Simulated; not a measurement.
# Sn5CoNi2, r2SCAN: a self-consistent calculation at fixed positions

Program: an electronic-structure code (development build), plane waves with its own PAW datasets. The cell is a known structure type with other elements put in, then strained and with its atoms displaced. It was generated, and needn't be a real material.

## Input

Lengths are in Å, energies in eV and positions fractional. Keys for the starting density, mixing and convergence are left out.

```yaml
crystal:
  lattice:
    - [-0.01818, 5.492107, 0.010314]
    - [5.503175, -0.01818, -0.001073]
    - [2.743571, 2.726652, -5.497405]
  atoms:
    - { symbol: Sn, position: [0.515546, 0.486957, 0.983278] }
    - { symbol: Co, position: [0.007357, 0.040539, 0.979652] }
    - { symbol: Sn, position: [0.346578, 0.409229, 0.700763] }
    - { symbol: Sn, position: [0.570701, 0.148593, 0.268747] }
    - { symbol: Sn, position: [0.896549, 0.932392, 0.719727] }
    - { symbol: Sn, position: [0.057493, 0.566552, 0.257109] }
    - { symbol: Ni, position: [0.764138, 0.246538, 0.511476] }
    - { symbol: Ni, position: [0.235279, 0.760719, 0.475861] }
kpoints:
  mp_grid: { grid: [4, 4, 3], shift: [0.5, 0.0, 0.0] }
magnetization:
  spin_polarized: false
scf:
  occupations: { method: fermi_dirac, width: 0.0286 }
  lower_state_search: "off"
hamiltonian:
  pseudopotentials: { kind: paw }
  xc: r2scan
basis:
  ecutwfc: 500
```

## Result

- Free energy: -47004.2485 eV per cell, -5875.5311 eV per atom (its zero depends on the PAW datasets)
- Energy extrapolated to zero smearing: -47004.2424 eV per cell
- Valence electrons: 123
- k-points at the start of the run: 24
- Spin: not polarised

Electrons near each atom are the smooth valence density's integral over a sphere (radii in Å: Sn 1.40, Co 1.39, Ni 1.38). The spheres may overlap, only waves up to 11 Å⁻¹ are summed, and the values aren't ionic charges.

| Atom | Electrons |
|---|---|
| Sn 1 | 12.89 |
| Co 2 | 16.83 |
| Sn 3 | 12.72 |
| Sn 4 | 12.80 |
| Sn 5 | 12.81 |
| Sn 6 | 12.87 |
| Ni 7 | 18.74 |
| Ni 8 | 18.07 |

Long-wave Fourier components of the smooth valence density, as its integral over the cell times exp(-iG·r), in electrons:

| h k l | d, Å | Re | Im |
|---|---|---|---|
| 0 0 1 | 5.502 | -13.5 | 1.26 |
| 0 1 1 | 4.923 | 3.70 | 2.51 |
| 1 0 0 | 4.921 | 9.83 | -1.13 |
| 0 1 0 | 4.921 | 2.24 | -10.6 |
| 1 0 1 | 4.907 | 1.40 | 4.23 |
| 1 -1 0 | 3.900 | -6.35 | 1.26 |
| 1 1 1 | 3.874 | -8.00 | 5.70 |
| 1 -1 -1 | 3.186 | 56.1 | -34.5 |
| 1 -1 1 | 3.178 | 35.8 | 36.2 |
| 1 1 0 | 3.171 | 45.7 | 25.7 |
| 1 1 2 | 3.164 | 57.3 | -27.9 |
| 1 0 -1 | 3.055 | 3.44 | -1.53 |
| 0 1 2 | 3.053 | 1.35 | 2.76 |
| 0 1 -1 | 3.052 | 2.14 | -6.45 |

This state isn't known to be the ground state.
